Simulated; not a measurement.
# Dy10Ru4, PBE +U: a self-consistent calculation at fixed positions

Program: an electronic-structure code (development build), plane waves with its own PAW datasets. The cell matches entry 2106140 of the Crystallography Open Database, at 1.011 times its volume per atom.

## Input

Lengths are in Å, energies in eV and positions fractional. Keys for the starting density, mixing and convergence are left out.

```yaml
crystal:
  lattice:
    - [7.85698891, 3.15619329, 0.0]
    - [7.85698891, -3.15619329, 0.0]
    - [0.91927473, 0.0, -7.22611154]
  atoms:
    - { symbol: Dy, position: [0.2094, 0.977, 0.584], spin: 5.0 }
    - { symbol: Dy, position: [0.023, 0.7906, 0.916], spin: 5.0 }
    - { symbol: Dy, position: [0.7906, 0.023, 0.416], spin: 5.0 }
    - { symbol: Dy, position: [0.977, 0.2094, 0.084], spin: 5.0 }
    - { symbol: Ru, position: [0.3989, 0.8211, 0.9239], spin: 2.0 }
    - { symbol: Ru, position: [0.1789, 0.6011, 0.5761], spin: 2.0 }
    - { symbol: Ru, position: [0.6011, 0.1789, 0.0761], spin: 2.0 }
    - { symbol: Ru, position: [0.8211, 0.3989, 0.4239], spin: 2.0 }
    - { symbol: Dy, position: [0.5838, 0.4162, 0.75], spin: 5.0 }
    - { symbol: Dy, position: [0.4162, 0.5838, 0.25], spin: 5.0 }
    - { symbol: Dy, position: [0.7943, 0.6411, 0.6857], spin: 5.0 }
    - { symbol: Dy, position: [0.3589, 0.2057, 0.8143], spin: 5.0 }
    - { symbol: Dy, position: [0.2057, 0.3589, 0.3143], spin: 5.0 }
    - { symbol: Dy, position: [0.6411, 0.7943, 0.1857], spin: 5.0 }
kpoints:
  mp_grid: { grid: [3, 3, 3], shift: [0.0, 0.0, 0.5] }
magnetization:
  spin_polarized: true
scf:
  occupations: { method: fermi_dirac }
hamiltonian:
  pseudopotentials: { kind: paw }
  xc: pbe
  hubbard:
    projectors: all-electron-ortho-atomic
    sites:
      - { species: Dy, l: f, u_eff: 6.22 }
      - { species: Ru, l: d, u_eff: 3.4 }
basis:
  ecutwfc: 420
```

## Result

- Free energy: -129554.4730 eV per cell, -9253.8909 eV per atom (its zero depends on the PAW datasets)
- Energy extrapolated to zero smearing: -129554.2969 eV per cell
- Valence electrons: 264
- k-points at the start of the run: 14 (the crystal's symmetry wasn't imposed)
- Spin: collinear

Electrons near each atom are the smooth valence density's integral over a sphere (radii in Å: Dy 1.40, Ru 1.40). The spheres may overlap, only waves up to 11 Å⁻¹ are summed, and the values aren't ionic charges. The spin moments are the program's own, from other spheres that don't overlap.

| Atom | Electrons | Spin moment, μB |
|---|---|---|
| Dy 1 | 17.76 | 5.07 |
| Dy 2 | 17.76 | 5.07 |
| Dy 3 | 17.76 | 5.07 |
| Dy 4 | 17.76 | 5.07 |
| Ru 5 | 15.32 | -0.26 |
| Ru 6 | 15.32 | -0.26 |
| Ru 7 | 15.32 | -0.26 |
| Ru 8 | 15.32 | -0.26 |
| Dy 9 | 17.82 | 5.09 |
| Dy 10 | 17.82 | 5.09 |
| Dy 11 | 17.76 | 5.09 |
| Dy 12 | 17.76 | 5.09 |
| Dy 13 | 17.76 | 5.09 |
| Dy 14 | 17.76 | 5.09 |

Long-wave Fourier components of the smooth valence density, as its integral over the cell times exp(-iG·r), in electrons:

| h k l | d, Å | Re | Im |
|---|---|---|---|
| 1 1 0 | 7.794 | 8.97 | 0.00 |
| 0 1 0 | 5.851 | -9.84 | 0.00 |
| 1 0 0 | 5.851 | -9.84 | 0.00 |
| 0 1 1 | 4.656 | 5.34 | 0.00 |
| 1 0 1 | 4.656 | -5.34 | 0.00 |
| 0 1 -1 | 4.445 | 33.3 | 0.00 |
| 1 0 -1 | 4.445 | -33.3 | 0.00 |
| 1 2 0 | 4.012 | 1.87 | 0.00 |
| 2 1 0 | 4.012 | 1.87 | 0.00 |
| 2 2 0 | 3.897 | -15.5 | 0.00 |
| 1 2 1 | 3.662 | 7.89 | 0.00 |
| 2 1 1 | 3.662 | -7.89 | 0.00 |
| 0 0 2 | 3.613 | -13.1 | 0.00 |
| 1 1 2 | 3.448 | -1.75 | 0.00 |

This state isn't known to be the ground state. An open f shell has many self-consistent states, and a run often ends in a higher one.
